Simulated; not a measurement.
# Pt2O4V2, r2SCAN: a self-consistent calculation at fixed positions

Program: an electronic-structure code (development build), plane waves with its own PAW datasets. The cell is a known structure type with other elements put in, at an estimated volume. It was generated, and needn't be a real material.

## Input

Lengths are in Å, energies in eV and positions fractional. Keys for the starting density, mixing and convergence are left out.

```yaml
crystal:
  lattice:
    - [2.810638, 0.0, 0.0]
    - [-1.405319, 2.434084, 0.0]
    - [0.0, 0.0, 11.858833]
  atoms:
    - { symbol: Pt, position: [0.3333, 0.6667, 0.25] }
    - { symbol: Pt, position: [0.6666, 0.3333, 0.75] }
    - { symbol: O, position: [0.3333, 0.6667, 0.0781] }
    - { symbol: O, position: [0.6666, 0.3333, 0.5781] }
    - { symbol: O, position: [0.3333, 0.6667, 0.4219] }
    - { symbol: O, position: [0.6667, 0.3334, 0.9219] }
    - { symbol: V, position: [0.0, 0.0, 0.0] }
    - { symbol: V, position: [0.0, 0.0, 0.5] }
kpoints:
  mp_grid: { grid: [7, 7, 2], shift: [0.0, 0.0, 0.5] }
magnetization:
  spin_polarized: false
scf:
  occupations: { method: fermi_dirac }
  lower_state_search: "off"
hamiltonian:
  pseudopotentials: { kind: paw }
  xc: r2scan
basis:
  ecutwfc: 500
```

## Result

- Free energy: -33183.2104 eV per cell, -4147.9013 eV per atom (its zero depends on the PAW datasets)
- Energy extrapolated to zero smearing: -33183.1037 eV per cell
- Valence electrons: 86
- k-points at the start of the run: 49
- Spin: not polarised

Electrons near each atom are the smooth valence density's integral over a sphere (radii in Å: Pt 1.40, O 0.95, V 1.40). The spheres may overlap, only waves up to 11 Å⁻¹ are summed, and the values aren't ionic charges.

| Atom | Electrons |
|---|---|
| Pt 1 | 17.14 |
| Pt 2 | 17.14 |
| O 3 | 5.96 |
| O 4 | 5.96 |
| O 5 | 5.96 |
| O 6 | 5.96 |
| V 7 | 14.30 |
| V 8 | 14.30 |

Long-wave Fourier components of the smooth valence density, as its integral over the cell times exp(-iG·r), in electrons:

| h k l | d, Å | Re | Im |
|---|---|---|---|
| 0 0 2 | 5.929 | 3.57 | 0.00 |
| 0 0 4 | 2.965 | 31.5 | 0.00 |
| 0 1 0 | 2.434 | -2.08 | 0.00 |
| 1 0 0 | 2.434 | -2.09 | 0.00 |
| 1 -1 0 | 2.434 | -2.09 | -0.01 |
| 0 1 1 | 2.384 | 20.5 | 0.00 |
| 0 1 -1 | 2.384 | -20.5 | 0.00 |
| 1 0 1 | 2.384 | -20.5 | 0.00 |
| 1 0 -1 | 2.384 | 20.5 | 0.01 |
| 1 -1 1 | 2.384 | 20.5 | 0.01 |
| 1 -1 -1 | 2.384 | -20.5 | -0.01 |
| 0 1 2 | 2.252 | 16.8 | 0.00 |
| 0 1 -2 | 2.252 | 16.8 | 0.00 |
| 1 0 2 | 2.252 | 16.8 | 0.00 |

This state isn't known to be the ground state.
